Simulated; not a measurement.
# CH4, r2SCAN: a self-consistent calculation at fixed positions

Program: an electronic-structure code (development build), plane waves with its own PAW datasets. The system is an isolated atom, molecule or cluster in a periodic box.

## Input

Lengths are in Å, energies in eV and positions fractional. Keys for the starting density, mixing and convergence are left out.

```yaml
crystal:
  lattice:
    - [12.982865, 0.0, 0.0]
    - [0.0, 13.153853, 0.0]
    - [0.0, 0.0, 13.073941]
  atoms:
    - { symbol: C, position: [0.478122162, 0.499341812, 0.490837988] }
    - { symbol: H, position: [0.44017552, 0.565546328, 0.458138285] }
    - { symbol: H, position: [0.451483283, 0.484140436, 0.562890821] }
    - { symbol: H, position: [0.55982448, 0.512456864, 0.491451524] }
    - { symbol: H, position: [0.464432333, 0.434453672, 0.437109179] }
kpoints:
  mp_grid: { grid: [1, 1, 1], shift: [0.0, 0.0, 0.0] }
magnetization:
  spin_polarized: false
scf:
  occupations: { method: fermi_dirac }
  lower_state_search: "off"
hamiltonian:
  pseudopotentials: { kind: paw }
  xc: r2scan
basis:
  ecutwfc: 500
```

## Result

- Free energy: -316.5918 eV per cell, -63.3184 eV per atom (its zero depends on the PAW datasets)
- Energy extrapolated to zero smearing: -316.5918 eV per cell
- Valence electrons: 8
- k-points at the start of the run: 1
- Spin: not polarised

Electrons near each atom are the smooth valence density's integral over a sphere (radii in Å: C 1.06, H 0.66). The spheres may overlap, only waves up to 11 Å⁻¹ are summed, and the values aren't ionic charges.

| Atom | Electrons |
|---|---|
| C 1 | 4.67 |
| H 2 | 0.88 |
| H 3 | 0.96 |
| H 4 | 0.90 |
| H 5 | 0.84 |

Long-wave Fourier components of the smooth valence density, as its integral over the cell times exp(-iG·r), in electrons:

| h k l | d, Å | Re | Im |
|---|---|---|---|
| 0 1 0 | 13.154 | -7.64 | -0.04 |
| 0 0 1 | 13.074 | -7.61 | -0.53 |
| 1 0 0 | 12.983 | -7.56 | -1.04 |
| 0 1 1 | 9.273 | 7.26 | 0.49 |
| 0 1 -1 | 9.273 | 7.28 | -0.46 |
| 1 1 0 | 9.240 | 7.21 | 1.02 |
| 1 -1 0 | 9.240 | 7.22 | 0.92 |
| 1 0 1 | 9.212 | 7.12 | 1.47 |
| 1 0 -1 | 9.212 | 7.27 | 0.47 |
| 1 1 1 | 7.546 | -6.80 | -1.39 |
| 1 1 -1 | 7.546 | -6.95 | -0.48 |
| 1 -1 1 | 7.546 | -6.83 | -1.31 |
| 1 -1 -1 | 7.546 | -6.93 | -0.44 |
| 0 2 0 | 6.577 | 6.64 | 0.07 |

This state isn't known to be the ground state.
